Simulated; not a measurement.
# SnHoGe, PBE: a self-consistent calculation at fixed positions

Program: an electronic-structure code (development build), plane waves with its own PAW datasets. The cell is a known structure type with other elements put in, then strained and with its atoms displaced. It was generated, and needn't be a real material.

## Input

Lengths are in Å, energies in eV and positions fractional. Keys for the starting density, mixing and convergence are left out.

```yaml
crystal:
  lattice:
    - [-0.128928, 3.323003, 3.237533]
    - [3.332855, -0.148584, 3.257189]
    - [3.227274, 3.237079, -0.043003]
  atoms:
    - { symbol: Sn, position: [0.104758, 0.038469, 0.976025] }
    - { symbol: Ho, position: [0.468703, 0.470962, 0.53896] }
    - { symbol: Ge, position: [0.326871, 0.250319, 0.194034] }
kpoints:
  mp_grid: { grid: [5, 5, 5], shift: [0.5, 0.0, 0.0] }
magnetization:
  spin_polarized: false
scf:
  occupations: { method: fermi_dirac }
  lower_state_search: "off"
hamiltonian:
  pseudopotentials: { kind: paw }
  xc: pbe
basis:
  ecutwfc: 420
```

## Result

- Free energy: -21635.3646 eV per cell, -7211.7882 eV per atom (its zero depends on the PAW datasets)
- Energy extrapolated to zero smearing: -21635.0717 eV per cell
- Valence electrons: 49
- k-points at the start of the run: 63
- Spin: not polarised

Electrons near each atom are the smooth valence density's integral over a sphere (radii in Å: Sn 1.40, Ho 1.40, Ge 1.40). The spheres may overlap, only waves up to 11 Å⁻¹ are summed, and the values aren't ionic charges.

| Atom | Electrons |
|---|---|
| Sn 1 | 12.47 |
| Ho 2 | 19.26 |
| Ge 3 | 13.25 |

Long-wave Fourier components of the smooth valence density, as its integral over the cell times exp(-iG·r), in electrons:

| h k l | d, Å | Re | Im |
|---|---|---|---|
| 0 1 0 | 3.938 | -6.01 | -16.4 |
| 1 0 0 | 3.907 | -12.8 | -19.0 |
| 0 0 1 | 3.779 | -1.71 | -4.92 |
| 1 1 1 | 3.713 | -6.80 | 2.01 |
| 1 0 1 | 3.348 | 12.1 | -3.70 |
| 0 1 1 | 3.338 | 13.7 | -5.26 |
| 1 1 0 | 3.268 | 9.69 | 3.33 |
| 1 -1 0 | 2.451 | 25.4 | -6.49 |
| 0 1 -1 | 2.361 | 23.8 | -0.68 |
| 1 0 -1 | 2.345 | 20.0 | -5.91 |
| 1 2 1 | 2.326 | 22.1 | -2.89 |
| 2 1 1 | 2.316 | 18.1 | -7.27 |
| 1 1 2 | 2.285 | 23.7 | -2.93 |
| 1 -1 1 | 2.063 | -5.28 | -6.49 |

This state isn't known to be the ground state.
